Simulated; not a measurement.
# C5NH4, a composed functional: a self-consistent calculation at fixed positions

Program: an electronic-structure code (development build), plane waves with its own PAW datasets. The system is an isolated atom, molecule or cluster in a periodic box.

## Input

Lengths are in Å, energies in eV and positions fractional. Keys for the starting density, mixing and convergence are left out.

```yaml
crystal:
  lattice:
    - [14.890886, 0.0, 0.0]
    - [0.0, 10.618057, 0.0]
    - [0.0, 0.0, 12.431922]
  atoms:
    - { symbol: C, position: [0.6869426, 0.464312002, 0.391694597] }
    - { symbol: C, position: [0.609935765, 0.502933008, 0.432830478] }
    - { symbol: C, position: [0.533067624, 0.546731546, 0.475160515] }
    - { symbol: C, position: [0.459108487, 0.587272929, 0.51835351] }
    - { symbol: "N", position: [0.382417386, 0.625271655, 0.559263976] }
    - { symbol: C, position: [0.350488199, 0.57237102, 0.657488426], spin: 1.0 }
    - { symbol: H, position: [0.71703952, 0.516074298, 0.330786443] }
    - { symbol: H, position: [0.716441848, 0.374728345, 0.419553922] }
    - { symbol: H, position: [0.28296048, 0.592290387, 0.669213557] }
    - { symbol: H, position: [0.359341267, 0.47035365, 0.655800256] }
kpoints:
  mp_grid: { grid: [1, 1, 1], shift: [0, 0, 0] }
magnetization:
  spin_polarized: true
scf:
  occupations: { method: fermi_dirac, width: 0.0164 }
hamiltonian:
  pseudopotentials: { kind: paw }
  xc:
    exchange: hjs_pbesol
    correlation: pbesol
    exx: { coeff: 0.18, omega: 0.196 }
basis:
  ecutwfc: 420
```

## Result

- Free energy: -1673.4588 eV per cell, -167.3459 eV per atom (its zero depends on the PAW datasets)
- Valence electrons: 29
- k-points at the start of the run: 1
- Spin: collinear
- Total spin moment of the cell: about 1.0 μB

Electrons near each atom are the smooth valence density's integral over a sphere (radii in Å: C 1.06, N 1.02, H 0.66). The spheres may overlap, only waves up to 11 Å⁻¹ are summed, and the values aren't ionic charges. The spin moments are the program's own, from other spheres that don't overlap.

| Atom | Electrons | Spin moment, μB |
|---|---|---|
| C 1 | 4.63 | 0.01 |
| C 2 | 4.43 | 0.06 |
| C 3 | 4.58 | -0.01 |
| C 4 | 4.61 | 0.06 |
| N 5 | 5.31 | -0.01 |
| C 6 | 4.42 | 0.11 |
| H 7 | 0.91 | 0.01 |
| H 8 | 0.83 | 0.01 |
| H 9 | 0.94 | 0.00 |
| H 10 | 0.87 | 0.00 |

Long-wave Fourier components of the smooth valence density, as its integral over the cell times exp(-iG·r), in electrons:

| h k l | d, Å | Re | Im |
|---|---|---|---|
| 1 0 0 | 14.891 | -19.4 | -0.44 |
| 0 0 1 | 12.432 | -23.2 | 1.20 |
| 0 1 0 | 10.618 | -24.6 | 7.30 |
| 1 0 1 | 9.543 | 26.0 | -1.70 |
| 1 0 -1 | 9.543 | 6.57 | 0.90 |
| 1 1 0 | 8.645 | 21.9 | -6.80 |
| 1 -1 0 | 8.645 | 10.9 | 5.28 |
| 0 1 1 | 8.074 | 15.9 | -6.45 |
| 0 1 -1 | 8.074 | 23.3 | -5.77 |
| 2 0 0 | 7.445 | 1.31 | 2.82 |
| 1 1 1 | 7.098 | -24.4 | 8.89 |
| 1 1 -1 | 7.098 | -11.6 | 4.31 |
| 1 -1 1 | 7.098 | -19.9 | -4.91 |
| 1 -1 -1 | 7.098 | 0.88 | -3.05 |

This state isn't known to be the ground state.
